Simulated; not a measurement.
# Rb4P6, r2SCAN: a self-consistent calculation at fixed positions

Program: an electronic-structure code (development build), plane waves with its own PAW datasets. The cell matches entry 1539581 of the Crystallography Open Database, at 1.037 times its volume per atom.

## Input

Lengths are in Å, energies in eV and positions fractional. Keys for the starting density, mixing and convergence are left out.

```yaml
crystal:
  lattice:
    - [-4.879686, 0.0, 4.560312]
    - [4.879686, 0.0, 4.560312]
    - [0.0, 7.404307, 4.560312]
  atoms:
    - { symbol: Rb, position: [0.718, 0.282, 0.0] }
    - { symbol: Rb, position: [0.282, 0.718, 0.0] }
    - { symbol: Rb, position: [0.75, 0.25, 0.5] }
    - { symbol: Rb, position: [0.25, 0.75, 0.5] }
    - { symbol: P, position: [0.1333, 0.1333, 0.147] }
    - { symbol: P, position: [0.2803, 0.2803, 0.853] }
    - { symbol: P, position: [0.8667, 0.8667, 0.853] }
    - { symbol: P, position: [0.7197, 0.7197, 0.147] }
    - { symbol: P, position: [0.8519, 0.8519, 0.2962] }
    - { symbol: P, position: [0.1481, 0.1481, 0.7038] }
kpoints:
  mp_grid: { grid: [3, 3, 3], shift: [0.0, 0.0, 0.0] }
magnetization:
  spin_polarized: false
scf:
  occupations: { method: methfessel_paxton, width: 0.0284 }
  lower_state_search: "off"
hamiltonian:
  pseudopotentials: { kind: paw }
  xc: r2scan
basis:
  ecutwfc: 500
```

## Result

- Free energy: -17672.6462 eV per cell, -1767.2646 eV per atom (its zero depends on the PAW datasets)
- Energy extrapolated to zero smearing: -17672.6462 eV per cell
- Valence electrons: 66
- k-points at the start of the run: 8
- Spin: not polarised

Electrons near each atom are the smooth valence density's integral over a sphere (radii in Å: Rb 1.40, P 1.39). The spheres may overlap, only waves up to 11 Å⁻¹ are summed, and the values aren't ionic charges.

| Atom | Electrons |
|---|---|
| Rb 1 | 7.47 |
| Rb 2 | 7.47 |
| Rb 3 | 7.46 |
| Rb 4 | 7.46 |
| P 5 | 4.67 |
| P 6 | 4.67 |
| P 7 | 4.67 |
| P 8 | 4.67 |
| P 9 | 4.64 |
| P 10 | 4.64 |

Long-wave Fourier components of the smooth valence density, as its integral over the cell times exp(-iG·r), in electrons:

| h k l | d, Å | Re | Im |
|---|---|---|---|
| 0 0 1 | 7.404 | 7.96 | 0.00 |
| 0 1 0 | 6.077 | 5.70 | 0.00 |
| 0 1 1 | 6.077 | 5.70 | 0.00 |
| 1 0 0 | 6.077 | 5.70 | 0.00 |
| 1 0 1 | 6.077 | 5.70 | 0.00 |
| 1 -1 0 | 4.880 | -3.94 | 0.00 |
| 1 1 1 | 4.560 | -4.88 | 0.00 |
| 1 -1 1 | 4.074 | 6.00 | 0.00 |
| 1 -1 -1 | 4.074 | 6.00 | 0.00 |
| 0 1 2 | 3.966 | -7.01 | 0.00 |
| 0 1 -1 | 3.966 | -7.01 | 0.00 |
| 1 0 2 | 3.966 | -7.01 | 0.00 |
| 1 0 -1 | 3.966 | -7.01 | 0.00 |
| 1 1 0 | 3.883 | 14.2 | 0.00 |

This state isn't known to be the ground state.
